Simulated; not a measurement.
# Na15F16, r2SCAN: a self-consistent calculation at fixed positions

Program: an electronic-structure code (development build), plane waves with its own PAW datasets. The cell is a crystal's, with a point defect. It was generated, and needn't be a real material.

## Input

Lengths are in Å, energies in eV and positions fractional. Keys for the starting density, mixing and convergence are left out.

```yaml
crystal:
  lattice:
    - [-4.64209536, 4.64209536, 4.64209536]
    - [4.64209536, -4.64209536, 4.64209536]
    - [4.64209536, 4.64209536, -4.64209536]
  atoms:
    - { symbol: Na, position: [0.0, 0.25, 0.75] }
    - { symbol: Na, position: [0.0, 0.5, 0.5] }
    - { symbol: Na, position: [0.0, 0.75, 0.25] }
    - { symbol: Na, position: [0.25, 0.0, 0.75] }
    - { symbol: Na, position: [0.25, 0.25, 0.5] }
    - { symbol: Na, position: [0.25, 0.5, 0.25] }
    - { symbol: Na, position: [0.25, 0.75, 0.0] }
    - { symbol: Na, position: [0.5, 0.0, 0.5] }
    - { symbol: Na, position: [0.5, 0.25, 0.25] }
    - { symbol: Na, position: [0.5, 0.5, 0.0] }
    - { symbol: Na, position: [0.5, 0.75, 0.75] }
    - { symbol: Na, position: [0.75, 0.0, 0.25] }
    - { symbol: Na, position: [0.75, 0.25, 0.0] }
    - { symbol: Na, position: [0.75, 0.5, 0.75] }
    - { symbol: Na, position: [0.75, 0.75, 0.5] }
    - { symbol: F, position: [0.5, 0.5, 0.5] }
    - { symbol: F, position: [0.5, 0.75, 0.25] }
    - { symbol: F, position: [0.5, 0.0, 0.0] }
    - { symbol: F, position: [0.5, 0.25, 0.75] }
    - { symbol: F, position: [0.75, 0.5, 0.25] }
    - { symbol: F, position: [0.749636328, 0.749636328, 0.0], spin: 0.1667 }
    - { symbol: F, position: [0.749636328, 0.0, 0.749636328], spin: 0.1667 }
    - { symbol: F, position: [0.75, 0.25, 0.5] }
    - { symbol: F, position: [0.0, 0.5, 0.0] }
    - { symbol: F, position: [0.0, 0.749636328, 0.749636328], spin: 0.1667 }
    - { symbol: F, position: [0.0, 0.0, 0.5] }
    - { symbol: F, position: [0.0, 0.250363672, 0.250363672], spin: 0.1667 }
    - { symbol: F, position: [0.25, 0.5, 0.75] }
    - { symbol: F, position: [0.25, 0.75, 0.5] }
    - { symbol: F, position: [0.250363672, 0.0, 0.250363672], spin: 0.1667 }
    - { symbol: F, position: [0.250363672, 0.250363672, 0.0], spin: 0.1667 }
kpoints:
  mp_grid: { grid: [3, 3, 3], shift: [0.0, 0.0, 0.0] }
magnetization:
  spin_polarized: true
scf:
  occupations: { method: fermi_dirac }
hamiltonian:
  pseudopotentials: { kind: paw }
  xc: r2scan
basis:
  ecutwfc: 500
```

## Result

- Free energy: -35326.3567 eV per cell, -1139.5599 eV per atom (its zero depends on the PAW datasets)
- Energy extrapolated to zero smearing: -35326.1942 eV per cell
- Valence electrons: 247
- k-points at the start of the run: 4
- Spin: collinear

Electrons near each atom are the smooth valence density's integral over a sphere (radii in Å: Na 1.40, F 0.96). The spheres may overlap, only waves up to 11 Å⁻¹ are summed, and the values aren't ionic charges. The spin moments are the program's own, from other spheres that don't overlap.

| Atom | Electrons | Spin moment, μB |
|---|---|---|
| Na 1 | 8.42 | 0.00 |
| Na 2 | 8.43 | 0.00 |
| Na 3 | 8.42 | 0.00 |
| Na 4 | 8.42 | 0.00 |
| Na 5 | 8.42 | 0.00 |
| Na 6 | 8.42 | 0.00 |
| Na 7 | 8.42 | 0.00 |
| Na 8 | 8.43 | 0.00 |
| Na 9 | 8.42 | 0.00 |
| Na 10 | 8.43 | 0.00 |
| Na 11 | 8.42 | 0.00 |
| Na 12 | 8.42 | 0.00 |
| Na 13 | 8.42 | 0.00 |
| Na 14 | 8.42 | 0.00 |
| Na 15 | 8.42 | 0.00 |
| F 16 | 6.74 | 0.00 |
| F 17 | 6.74 | 0.01 |
| F 18 | 6.74 | 0.00 |
| F 19 | 6.74 | 0.01 |
| F 20 | 6.74 | 0.01 |
| F 21 | 6.68 | 0.12 |
| F 22 | 6.68 | 0.12 |
| F 23 | 6.74 | 0.01 |
| F 24 | 6.74 | 0.00 |
| F 25 | 6.68 | 0.12 |
| F 26 | 6.74 | 0.00 |
| F 27 | 6.68 | 0.12 |
| F 28 | 6.74 | 0.01 |
| F 29 | 6.74 | 0.01 |
| F 30 | 6.68 | 0.12 |
| F 31 | 6.68 | 0.12 |

Long-wave Fourier components of the smooth valence density, as its integral over the cell times exp(-iG·r), in electrons:

| h k l | d, Å | Re | Im |
|---|---|---|---|
| 0 0 1 | 6.565 | -8.19 | 0.00 |
| 0 1 0 | 6.565 | -8.19 | 0.00 |
| 0 1 -1 | 6.565 | -8.19 | 0.00 |
| 1 0 0 | 6.565 | -8.19 | 0.00 |
| 1 0 -1 | 6.565 | -8.19 | 0.00 |
| 1 -1 0 | 6.565 | -8.19 | 0.00 |
| 1 1 -1 | 4.642 | -7.67 | 0.00 |
| 1 -1 1 | 4.642 | -7.67 | 0.00 |
| 1 -1 -1 | 4.642 | -7.67 | 0.00 |
| 0 1 1 | 3.790 | -7.21 | 0.00 |
| 0 1 -2 | 3.790 | -7.21 | 0.00 |
| 0 2 -1 | 3.790 | -7.21 | 0.00 |
| 1 0 1 | 3.790 | -7.21 | 0.00 |
| 1 0 -2 | 3.790 | -7.21 | 0.00 |

This state isn't known to be the ground state.
